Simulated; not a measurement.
# LaO, PBE: a self-consistent calculation at fixed positions

Program: an electronic-structure code (development build), plane waves with its own PAW datasets. The cell is a known structure type with other elements put in, then strained and with its atoms displaced. It was generated, and needn't be a real material.

## Input

Lengths are in Å, energies in eV and positions fractional. Keys for the starting density, mixing and convergence are left out.

```yaml
crystal:
  lattice:
    - [0.041061, 2.799138, 2.731883]
    - [2.679937, 0.079052, 2.693892]
    - [2.683395, 2.764606, 0.075593]
  atoms:
    - { symbol: La, position: [0.917382, 0.12202, 0.032818] }
    - { symbol: O, position: [0.569893, 0.501247, 0.485073] }
kpoints:
  mp_grid: { grid: [6, 6, 6], shift: [0.0, 0.0, 0.5] }
magnetization:
  spin_polarized: false
scf:
  occupations: { method: fermi_dirac }
  lower_state_search: "off"
hamiltonian:
  pseudopotentials: { kind: paw }
  xc: pbe
basis:
  ecutwfc: 420
```

## Result

- Free energy: -6820.0765 eV per cell, -3410.0383 eV per atom (its zero depends on the PAW datasets)
- Energy extrapolated to zero smearing: -6820.0429 eV per cell
- Valence electrons: 17
- k-points at the start of the run: 108
- Spin: not polarised

Electrons near each atom are the smooth valence density's integral over a sphere (radii in Å: La 1.40, O 0.95). The spheres may overlap, only waves up to 11 Å⁻¹ are summed, and the values aren't ionic charges.

| Atom | Electrons |
|---|---|
| La 1 | 8.35 |
| O 2 | 5.62 |

Long-wave Fourier components of the smooth valence density, as its integral over the cell times exp(-iG·r), in electrons:

| h k l | d, Å | Re | Im |
|---|---|---|---|
| 1 1 1 | 3.183 | -0.38 | -0.34 |
| 1 0 0 | 3.119 | -0.43 | 4.12 |
| 0 0 1 | 3.067 | -0.46 | -1.30 |
| 0 1 0 | 3.063 | -1.56 | -2.89 |
| 1 0 1 | 2.740 | 7.26 | -0.40 |
| 1 1 0 | 2.673 | 6.90 | -2.60 |
| 0 1 1 | 2.661 | 5.96 | -2.29 |
| 2 1 1 | 1.955 | 3.35 | -2.00 |
| 1 1 2 | 1.924 | 3.68 | -1.44 |
| 1 2 1 | 1.899 | 2.99 | -2.02 |
| 1 -1 0 | 1.894 | 2.84 | -0.10 |
| 0 1 -1 | 1.875 | 3.62 | -0.84 |
| 1 0 -1 | 1.873 | 3.13 | -0.70 |
| 2 1 2 | 1.673 | -1.17 | 1.35 |

This state isn't known to be the ground state.
